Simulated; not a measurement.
# O4N4Nb4, r2SCAN: a self-consistent calculation at fixed positions

Program: an electronic-structure code (development build), plane waves with its own PAW datasets. The cell is strained, with displaced atoms. It was generated, and needn't be a real material.

## Input

Lengths are in Å, energies in eV and positions fractional. Keys for the starting density, mixing and convergence are left out.

```yaml
crystal:
  lattice:
    - [5.088217, -0.00241, 0.015719]
    - [-0.00244, 5.201977, -0.002364]
    - [-0.928054, -0.001953, 5.225187]
  atoms:
    - { symbol: O, position: [0.062755, 0.334055, 0.336971] }
    - { symbol: O, position: [0.921885, 0.811991, 0.119304] }
    - { symbol: O, position: [0.963613, 0.685555, 0.679373] }
    - { symbol: O, position: [0.054259, 0.171318, 0.861636] }
    - { symbol: "N", position: [0.439255, 0.743881, 0.479692] }
    - { symbol: "N", position: [0.565867, 0.234853, 0.010852] }
    - { symbol: "N", position: [0.543029, 0.265691, 0.532774] }
    - { symbol: "N", position: [0.461488, 0.731497, 0.961323] }
    - { symbol: Nb, position: [0.294942, 0.0656, 0.250863] }
    - { symbol: Nb, position: [0.726413, 0.551413, 0.265076] }
    - { symbol: Nb, position: [0.735691, 0.961982, 0.816506] }
    - { symbol: Nb, position: [0.319199, 0.472351, 0.694381] }
kpoints:
  mp_grid: { grid: [4, 4, 4], shift: [0.0, 0.5, 0.5] }
magnetization:
  spin_polarized: false
scf:
  occupations: { method: fermi_dirac }
  lower_state_search: "off"
hamiltonian:
  pseudopotentials: { kind: paw }
  xc: r2scan
basis:
  ecutwfc: 500
```

## Result

- Free energy: -22078.4478 eV per cell, -1839.8707 eV per atom (its zero depends on the PAW datasets)
- Energy extrapolated to zero smearing: -22078.4477 eV per cell
- Valence electrons: 96
- k-points at the start of the run: 32
- Spin: not polarised

Electrons near each atom are the smooth valence density's integral over a sphere (radii in Å: O 0.95, N 1.02, Nb 1.40). The spheres may overlap, only waves up to 11 Å⁻¹ are summed, and the values aren't ionic charges.

| Atom | Electrons |
|---|---|
| O 1 | 5.82 |
| O 2 | 5.89 |
| O 3 | 5.72 |
| O 4 | 5.74 |
| N 5 | 5.02 |
| N 6 | 4.99 |
| N 7 | 5.14 |
| N 8 | 5.04 |
| Nb 9 | 11.44 |
| Nb 10 | 11.50 |
| Nb 11 | 11.96 |
| Nb 12 | 11.92 |

Long-wave Fourier components of the smooth valence density, as the integral over the cell of the density times exp(-iG·r), in electrons:

| h k l | d, Å | Re | Im |
|---|---|---|---|
| 0 0 1 | 5.228 | 2.04 | 0.59 |
| 0 1 0 | 5.202 | -1.45 | 0.39 |
| 1 0 0 | 5.013 | -5.66 | 1.26 |
| 1 0 -1 | 3.975 | 3.04 | 7.96 |
| 0 1 -1 | 3.689 | 14.5 | 1.02 |
| 0 1 1 | 3.686 | 9.70 | 2.24 |
| 1 -1 0 | 3.611 | 11.7 | -0.05 |
| 1 1 0 | 3.608 | -7.78 | 2.44 |
| 1 0 1 | 3.343 | 2.57 | 6.56 |
| 1 -1 -1 | 3.159 | 24.8 | 0.72 |
| 1 1 -1 | 3.158 | 25.1 | -5.81 |
| 1 -1 1 | 2.814 | -14.7 | 1.84 |
| 1 1 1 | 2.810 | -19.4 | 7.65 |
| 0 0 2 | 2.614 | -12.5 | 2.64 |

This state isn't known to be the ground state.
